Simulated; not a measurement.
# Ce4Pd4Sb4, r2SCAN: a self-consistent calculation at fixed positions

Program: an electronic-structure code (development build), plane waves with its own PAW datasets. The cell is a known structure type with other elements put in, then strained and with its atoms displaced. It was generated, and needn't be a real material.

## Input

Lengths are in Å, energies in eV and positions fractional. Keys for the starting density, mixing and convergence are left out.

```yaml
crystal:
  lattice:
    - [7.384047, -0.049311, -0.276681]
    - [-0.030728, 4.621883, -0.015892]
    - [-0.293643, -0.027066, 7.976823]
  atoms:
    - { symbol: Ce, position: [0.027076, 0.300847, 0.679429] }
    - { symbol: Ce, position: [0.507923, 0.817625, 0.211726] }
    - { symbol: Ce, position: [0.523434, 0.237449, 0.777169] }
    - { symbol: Ce, position: [0.959455, 0.75461, 0.311206] }
    - { symbol: Pd, position: [0.28505, 0.265504, 0.403707] }
    - { symbol: Pd, position: [0.208333, 0.754482, 0.924958] }
    - { symbol: Pd, position: [0.82605, 0.227268, 0.11703] }
    - { symbol: Pd, position: [0.686749, 0.780058, 0.590925] }
    - { symbol: Sb, position: [0.202816, 0.240855, 0.084631] }
    - { symbol: Sb, position: [0.318924, 0.777935, 0.588074] }
    - { symbol: Sb, position: [0.713045, 0.250969, 0.419531] }
    - { symbol: Sb, position: [0.805779, 0.704257, 0.897178] }
kpoints:
  mp_grid: { grid: [3, 4, 3], shift: [0.5, 0.0, 0.5] }
magnetization:
  spin_polarized: false
scf:
  occupations: { method: fermi_dirac }
  lower_state_search: standard
hamiltonian:
  pseudopotentials: { kind: paw }
  xc: r2scan
basis:
  ecutwfc: 500
```

## Result

- Free energy: -80308.8563 eV per cell, -6692.4047 eV per atom (its zero depends on the PAW datasets)
- Energy extrapolated to zero smearing: -80308.4343 eV per cell
- Valence electrons: 180
- k-points at the start of the run: 19
- Spin: not polarised

Electrons near each atom are the smooth valence density's integral over a sphere (radii in Å: Ce 1.40, Pd 1.40, Sb 1.40). The spheres may overlap, only waves up to 11 Å⁻¹ are summed, and the values aren't ionic charges.

| Atom | Electrons |
|---|---|
| Ce 1 | 9.36 |
| Ce 2 | 9.35 |
| Ce 3 | 9.37 |
| Ce 4 | 9.39 |
| Pd 5 | 17.45 |
| Pd 6 | 17.41 |
| Pd 7 | 17.45 |
| Pd 8 | 17.60 |
| Sb 9 | 13.34 |
| Sb 10 | 13.37 |
| Sb 11 | 13.49 |
| Sb 12 | 13.31 |

Long-wave Fourier components of the smooth valence density, as its integral over the cell times exp(-iG·r), in electrons:

| h k l | d, Å | Re | Im |
|---|---|---|---|
| 0 0 1 | 7.960 | -5.48 | -2.35 |
| 1 0 0 | 7.368 | 1.36 | 1.25 |
| 1 0 -1 | 5.619 | 19.2 | 0.51 |
| 1 0 1 | 5.218 | 20.9 | -9.50 |
| 0 1 0 | 4.622 | 4.81 | -0.99 |
| 0 1 -1 | 4.010 | 28.2 | 6.53 |
| 0 1 1 | 3.984 | -30.6 | -2.35 |
| 0 0 2 | 3.980 | 18.0 | -3.14 |
| 1 -1 0 | 3.939 | -4.14 | 6.32 |
| 1 1 0 | 3.891 | -8.79 | -5.34 |
| 2 0 0 | 3.684 | -50.5 | 3.16 |
| 1 0 -2 | 3.616 | -6.98 | -9.98 |
| 1 -1 -1 | 3.578 | -13.0 | -3.33 |
| 1 1 -1 | 3.561 | 10.2 | 0.98 |

This state isn't known to be the ground state.
